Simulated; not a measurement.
# Ca2Eu4Ga6, PBE: a self-consistent calculation at fixed positions

Program: an electronic-structure code (development build), plane waves with its own PAW datasets. The cell is a known structure type with other elements put in, then strained and with its atoms displaced. It was generated, and needn't be a real material.

## Input

Lengths are in Å, energies in eV and positions fractional. Keys for the starting density, mixing and convergence are left out.

```yaml
crystal:
  lattice:
    - [5.68588, -0.081394, 0.007672]
    - [-2.913429, 5.034451, -0.018418]
    - [0.011742, -0.02577, 8.923895]
  atoms:
    - { symbol: Ca, position: [0.962688, 0.970731, 0.989211] }
    - { symbol: Ca, position: [0.007417, 0.97718, 0.495151] }
    - { symbol: Eu, position: [0.671785, 0.311418, 0.551264] }
    - { symbol: Eu, position: [0.343137, 0.673036, 0.058875] }
    - { symbol: Eu, position: [0.67863, 0.347408, 0.946958] }
    - { symbol: Eu, position: [0.343803, 0.699378, 0.4463] }
    - { symbol: Ga, position: [0.30174, 0.141151, 0.247781] }
    - { symbol: Ga, position: [0.155044, 0.313746, 0.756015] }
    - { symbol: Ga, position: [0.846884, 0.177876, 0.251596] }
    - { symbol: Ga, position: [0.677113, 0.840553, 0.751269] }
    - { symbol: Ga, position: [0.842439, 0.70013, 0.248528] }
    - { symbol: Ga, position: [0.167675, 0.835224, 0.749679] }
kpoints:
  mp_grid: { grid: [4, 4, 2], shift: [0.5, 0.5, 0.0] }
magnetization:
  spin_polarized: false
scf:
  occupations: { method: fermi_dirac }
  lower_state_search: "off"
hamiltonian:
  pseudopotentials: { kind: paw }
  xc: pbe
basis:
  ecutwfc: 420
```

## Result

- Free energy: -61373.5914 eV per cell, -5114.4659 eV per atom (its zero depends on the PAW datasets)
- Energy extrapolated to zero smearing: -61372.0105 eV per cell
- Valence electrons: 166
- k-points at the start of the run: 16
- Spin: not polarised

Electrons near each atom are the smooth valence density's integral over a sphere (radii in Å: Ca 1.40, Eu 1.40, Ga 1.40). The spheres may overlap, only waves up to 11 Å⁻¹ are summed, and the values aren't ionic charges.

| Atom | Electrons |
|---|---|
| Ca 1 | 8.94 |
| Ca 2 | 8.89 |
| Eu 3 | 14.83 |
| Eu 4 | 14.84 |
| Eu 5 | 14.82 |
| Eu 6 | 14.86 |
| Ga 7 | 12.14 |
| Ga 8 | 12.06 |
| Ga 9 | 12.10 |
| Ga 10 | 12.14 |
| Ga 11 | 12.20 |
| Ga 12 | 12.10 |

Long-wave Fourier components of the smooth valence density, as its integral over the cell times exp(-iG·r), in electrons:

| h k l | d, Å | Re | Im |
|---|---|---|---|
| 0 0 1 | 8.924 | 0.46 | -0.44 |
| 1 -1 0 | 5.001 | -0.40 | 0.06 |
| 0 1 0 | 4.992 | 8.29 | 4.44 |
| 1 0 0 | 4.880 | 4.41 | 2.00 |
| 0 0 2 | 4.462 | -10.7 | 1.74 |
| 1 -1 1 | 4.372 | 0.83 | 0.95 |
| 0 1 -1 | 4.367 | -2.92 | 1.74 |
| 1 -1 -1 | 4.353 | 7.40 | 2.31 |
| 0 1 1 | 4.346 | -5.65 | -0.79 |
| 1 0 -1 | 4.283 | -1.30 | 2.52 |
| 1 0 1 | 4.281 | 2.36 | 1.32 |
| 1 -1 2 | 3.338 | -17.5 | -0.34 |
| 0 1 -2 | 3.336 | -15.7 | 0.68 |
| 1 -1 -2 | 3.321 | -18.6 | -3.50 |

This state isn't known to be the ground state.
